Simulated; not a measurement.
# Be12Pt4, LDA: a self-consistent calculation at fixed positions

Program: an electronic-structure code (development build), plane waves with its own PAW datasets. The cell is a known structure type with other elements put in, at an estimated volume. It was generated, and needn't be a real material.

## Input

Lengths are in Å, energies in eV and positions fractional. Keys for the starting density, mixing and convergence are left out.

```yaml
crystal:
  lattice:
    - [-3.41523, 3.41523, 3.41523]
    - [3.41523, -3.41523, 3.41523]
    - [3.41523, 3.41523, -3.41523]
  atoms:
    - { symbol: Be, position: [0.5, 0.157, 0.343] }
    - { symbol: Be, position: [0.814, 0.157, 0.657] }
    - { symbol: Be, position: [0.5, 0.843, 0.657] }
    - { symbol: Be, position: [0.186, 0.843, 0.343] }
    - { symbol: Be, position: [0.343, 0.5, 0.157] }
    - { symbol: Be, position: [0.657, 0.814, 0.157] }
    - { symbol: Be, position: [0.657, 0.5, 0.843] }
    - { symbol: Be, position: [0.343, 0.186, 0.843] }
    - { symbol: Be, position: [0.157, 0.343, 0.5] }
    - { symbol: Be, position: [0.157, 0.657, 0.814] }
    - { symbol: Be, position: [0.843, 0.657, 0.5] }
    - { symbol: Be, position: [0.843, 0.343, 0.186] }
    - { symbol: Pt, position: [0.5, 0.5, 0.5] }
    - { symbol: Pt, position: [0.0, 0.0, 0.5] }
    - { symbol: Pt, position: [0.5, 0.0, 0.0] }
    - { symbol: Pt, position: [0.0, 0.5, 0.0] }
kpoints:
  mp_grid: { grid: [4, 4, 4], shift: [0.0, 0.0, 0.0] }
magnetization:
  spin_polarized: false
scf:
  occupations: { method: fermi_dirac, width: 0.0337 }
  lower_state_search: "off"
hamiltonian:
  pseudopotentials: { kind: paw }
  xc: lda
basis:
  ecutwfc: 420
```

## Result

- Free energy: -50019.9511 eV per cell, -3126.2469 eV per atom (its zero depends on the PAW datasets)
- Energy extrapolated to zero smearing: -50019.9464 eV per cell
- Valence electrons: 96
- k-points at the start of the run: 8
- Spin: not polarised

Electrons near each atom are the smooth valence density's integral over a sphere (radii in Å: Be 1.31, Pt 1.40). The spheres may overlap, only waves up to 11 Å⁻¹ are summed, and the values aren't ionic charges.

| Atom | Electrons |
|---|---|
| Be 1 | 3.48 |
| Be 2 | 3.48 |
| Be 3 | 3.48 |
| Be 4 | 3.48 |
| Be 5 | 3.48 |
| Be 6 | 3.48 |
| Be 7 | 3.48 |
| Be 8 | 3.48 |
| Be 9 | 3.48 |
| Be 10 | 3.48 |
| Be 11 | 3.48 |
| Be 12 | 3.48 |
| Pt 13 | 18.14 |
| Pt 14 | 18.14 |
| Pt 15 | 18.14 |
| Pt 16 | 18.14 |

Long-wave Fourier components of the smooth valence density, as its integral over the cell times exp(-iG·r), in electrons:

| h k l | d, Å | Re | Im |
|---|---|---|---|
| 0 0 1 | 4.830 | -1.53 | 0.00 |
| 0 1 0 | 4.830 | -1.53 | 0.00 |
| 0 1 -1 | 4.830 | -1.53 | 0.00 |
| 1 0 0 | 4.830 | -1.53 | 0.00 |
| 1 0 -1 | 4.830 | -1.53 | 0.00 |
| 1 -1 0 | 4.830 | -1.53 | 0.00 |
| 1 1 -1 | 3.415 | -47.8 | 0.00 |
| 1 -1 1 | 3.415 | -47.8 | 0.00 |
| 1 -1 -1 | 3.415 | -47.8 | 0.00 |
| 1 0 1 | 2.788 | -0.52 | 0.00 |
| 1 1 0 | 2.788 | -0.52 | 0.00 |
| 0 1 1 | 2.788 | -0.52 | 0.00 |
| 0 1 -2 | 2.788 | -0.52 | 0.00 |
| 0 2 -1 | 2.788 | -0.52 | 0.00 |

This state isn't known to be the ground state.
